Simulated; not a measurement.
# O6Ru3CeBa, PBE: a self-consistent calculation at fixed positions

Program: an electronic-structure code (development build), plane waves with its own PAW datasets. The cell is a crystal's, with a point defect. It was generated, and needn't be a real material.

## Input

Lengths are in Å, energies in eV and positions fractional. Keys for the starting density, mixing and convergence are left out.

```yaml
crystal:
  lattice:
    - [3.848916, -0.020963, 0.0015]
    - [-0.020963, 3.830564, -0.023504]
    - [0.004626, -0.07248, 12.145638]
  atoms:
    - { symbol: O, position: [0.000557, 0.019305, 0.146102] }
    - { symbol: O, position: [0.019436, 0.015892, 0.844438] }
    - { symbol: Ru, position: [0.986074, 0.996242, 0.370719] }
    - { symbol: Ru, position: [0.028237, 0.004517, 0.626497] }
    - { symbol: Ce, position: [0.472098, 0.516316, 0.49152] }
    - { symbol: Ba, position: [0.525194, 0.48427, 0.799081] }
    - { symbol: Ru, position: [0.978842, 0.001346, 0.998846] }
    - { symbol: O, position: [0.000972, 0.500262, 0.385965] }
    - { symbol: O, position: [0.47486, 0.025796, 0.387486] }
    - { symbol: O, position: [0.981101, 0.49905, 0.614561] }
    - { symbol: O, position: [0.495585, 0.975944, 0.630205] }
kpoints:
  mp_grid: { grid: [5, 5, 2], shift: [0.0, 0.0, 0.0] }
magnetization:
  spin_polarized: false
scf:
  occupations: { method: fermi_dirac }
  lower_state_search: "off"
hamiltonian:
  pseudopotentials: { kind: paw }
  xc: pbe
basis:
  ecutwfc: 420
```

## Result

- Free energy: -33564.5611 eV per cell, -3051.3237 eV per atom (its zero depends on the PAW datasets)
- Energy extrapolated to zero smearing: -33564.3844 eV per cell
- Valence electrons: 106
- k-points at the start of the run: 26
- Spin: not polarised

Electrons near each atom are the smooth valence density's integral over a sphere (radii in Å: O 0.95, Ru 1.40, Ce 1.40, Ba 1.40). The spheres may overlap, only waves up to 11 Å⁻¹ are summed, and the values aren't ionic charges.

| Atom | Electrons |
|---|---|
| O 1 | 5.50 |
| O 2 | 5.66 |
| Ru 3 | 15.77 |
| Ru 4 | 16.02 |
| Ce 5 | 9.65 |
| Ba 6 | 7.43 |
| Ru 7 | 15.37 |
| O 8 | 5.83 |
| O 9 | 5.83 |
| O 10 | 5.82 |
| O 11 | 5.84 |

Long-wave Fourier components of the smooth valence density, as its integral over the cell times exp(-iG·r), in electrons:

| h k l | d, Å | Re | Im |
|---|---|---|---|
| 0 0 1 | 12.145 | -24.8 | 8.76 |
| 0 0 2 | 6.072 | 14.5 | 5.01 |
| 0 0 3 | 4.048 | 20.8 | -5.57 |
| 1 0 0 | 3.849 | 32.9 | -0.87 |
| 0 1 0 | 3.830 | 32.8 | -1.16 |
| 1 0 1 | 3.670 | 6.52 | -0.98 |
| 1 0 -1 | 3.668 | 4.52 | 7.81 |
| 0 1 -1 | 3.666 | 6.44 | 2.12 |
| 0 1 1 | 3.640 | 6.00 | -4.79 |
| 0 1 -2 | 3.257 | 2.83 | 3.73 |
| 1 0 2 | 3.252 | 4.09 | -2.44 |
| 1 0 -2 | 3.250 | 6.72 | 2.62 |
| 0 1 2 | 3.222 | 4.71 | -1.80 |
| 0 0 4 | 3.036 | -27.8 | -1.36 |

This state isn't known to be the ground state.
